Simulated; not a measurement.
# Mg2S2, HSE06: a self-consistent calculation at fixed positions

Program: an electronic-structure code (development build), plane waves with its own PAW datasets. The cell is strained, with displaced atoms. It was generated, and needn't be a real material.

## Input

Lengths are in Å, energies in eV and positions fractional. Keys for the starting density, mixing and convergence are left out.

```yaml
crystal:
  lattice:
    - [-2.677231, 0.021693, 2.586514]
    - [2.632992, 0.047356, 2.542275]
    - [0.025663, 4.974931, 0.069049]
  atoms:
    - { symbol: Mg, position: [0.006703, 0.01678, 0.999034] }
    - { symbol: Mg, position: [0.524019, 0.542429, 0.529322] }
    - { symbol: S, position: [0.984754, 0.971524, 0.470818] }
    - { symbol: S, position: [0.46877, 0.512001, 0.020399] }
kpoints:
  mp_grid: { grid: [3, 3, 2], shift: [0, 0, 0] }
magnetization:
  spin_polarized: false
scf:
  occupations: { method: fermi_dirac, width: 0.029 }
hamiltonian:
  pseudopotentials: { kind: paw }
  xc: hse06
basis:
  ecutwfc: 420
```

## Result

The hybrid ran on the mesh above. Its free energy and density were then corrected to a 5×5×4 mesh, by adding the change that a PBE run showed between the two meshes.

- Free energy: -5659.0594 eV per cell, -1414.7648 eV per atom (its zero depends on the PAW datasets)
- Valence electrons: 32
- k-points at the start of the run: 10
- Spin: not polarised

Electrons near each atom are the smooth valence density's integral over a sphere (radii in Å: Mg 1.40, S 1.32). The spheres may overlap, only waves up to 11 Å⁻¹ are summed, and the values aren't ionic charges.

| Atom | Electrons |
|---|---|
| Mg 1 | 9.10 |
| Mg 2 | 9.14 |
| S 3 | 5.55 |
| S 4 | 5.53 |

Long-wave Fourier components of the smooth valence density, as its integral over the cell times exp(-iG·r), in electrons:

| h k l | d, Å | Re | Im |
|---|---|---|---|
| 0 0 1 | 4.973 | 0.17 | 0.17 |
| 1 0 0 | 3.720 | 0.14 | 0.48 |
| 0 1 0 | 3.657 | 0.18 | 2.17 |
| 1 0 1 | 2.997 | 8.40 | -3.61 |
| 0 1 1 | 2.984 | 8.18 | -4.28 |
| 1 0 -1 | 2.961 | 8.86 | -0.75 |
| 0 1 -1 | 2.909 | 8.76 | -1.50 |
| 1 -1 0 | 2.655 | 17.5 | 1.59 |
| 1 1 0 | 2.563 | 16.3 | -2.89 |
| 0 0 2 | 2.487 | 15.9 | -2.07 |
| 1 -1 -1 | 2.352 | 0.20 | -0.52 |
| 1 -1 1 | 2.332 | -0.02 | 0.91 |
| 1 1 1 | 2.304 | 1.20 | 2.00 |
| 1 1 -1 | 2.253 | 0.07 | 0.70 |

This state isn't known to be the ground state.
